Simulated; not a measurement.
# Cu4Nd2, PBEsol: a self-consistent calculation at fixed positions

Program: an electronic-structure code (development build), plane waves with its own PAW datasets. The cell is a known structure type with other elements put in, at an estimated volume. It was generated, and needn't be a real material.

## Input

Lengths are in Å, energies in eV and positions fractional. Keys for the starting density, mixing and convergence are left out.

```yaml
crystal:
  lattice:
    - [0.0, 3.815564, 3.815564]
    - [3.815564, 0.0, 3.815564]
    - [3.815564, 3.815564, 0.0]
  atoms:
    - { symbol: Cu, position: [0.625, 0.625, 0.625] }
    - { symbol: Cu, position: [0.125, 0.625, 0.625] }
    - { symbol: Cu, position: [0.625, 0.625, 0.125] }
    - { symbol: Cu, position: [0.625, 0.125, 0.625] }
    - { symbol: Nd, position: [0.0, 0.0, 0.0] }
    - { symbol: Nd, position: [0.25, 0.25, 0.25] }
kpoints:
  mp_grid: { grid: [4, 4, 4], shift: [0.0, 0.0, 0.0] }
magnetization:
  spin_polarized: false
scf:
  occupations: { method: fermi_dirac }
  lower_state_search: "off"
hamiltonian:
  pseudopotentials: { kind: paw }
  xc: pbesol
basis:
  ecutwfc: 420
```

## Result

- Free energy: -40824.0364 eV per cell, -6804.0061 eV per atom (its zero depends on the PAW datasets)
- Energy extrapolated to zero smearing: -40823.4648 eV per cell
- Valence electrons: 104
- k-points at the start of the run: 8
- Spin: not polarised

Electrons near each atom are the smooth valence density's integral over a sphere (radii in Å: Cu 1.40, Nd 1.40). The spheres may overlap, only waves up to 11 Å⁻¹ are summed, and the values aren't ionic charges.

| Atom | Electrons |
|---|---|
| Cu 1 | 18.50 |
| Cu 2 | 18.50 |
| Cu 3 | 18.50 |
| Cu 4 | 18.50 |
| Nd 5 | 11.70 |
| Nd 6 | 11.70 |

Long-wave Fourier components of the smooth valence density, as the integral over the cell of the density times exp(-iG·r), in electrons:

| h k l | d, Å | Re | Im |
|---|---|---|---|
| 0 0 1 | 4.406 | -14.1 | 14.1 |
| 0 1 0 | 4.406 | -14.1 | 14.1 |
| 1 0 0 | 4.406 | -14.1 | 14.1 |
| 1 1 1 | 4.406 | -14.1 | -14.1 |
| 0 1 -1 | 2.698 | 11.2 | 0.00 |
| 1 0 -1 | 2.698 | 11.2 | 0.00 |
| 1 1 2 | 2.698 | 11.2 | 0.00 |
| 1 -1 0 | 2.698 | 11.2 | 0.00 |
| 1 2 1 | 2.698 | 11.2 | 0.00 |
| 2 1 1 | 2.698 | 11.2 | 0.00 |
| 0 1 2 | 2.301 | 22.0 | 22.0 |
| 0 2 1 | 2.301 | 22.0 | 22.0 |
| 1 0 2 | 2.301 | 22.0 | 22.0 |
| 1 1 -1 | 2.301 | 22.0 | -22.0 |

This state isn't known to be the ground state. Spin polarisation was switched off, and a magnetic state may lie much lower.
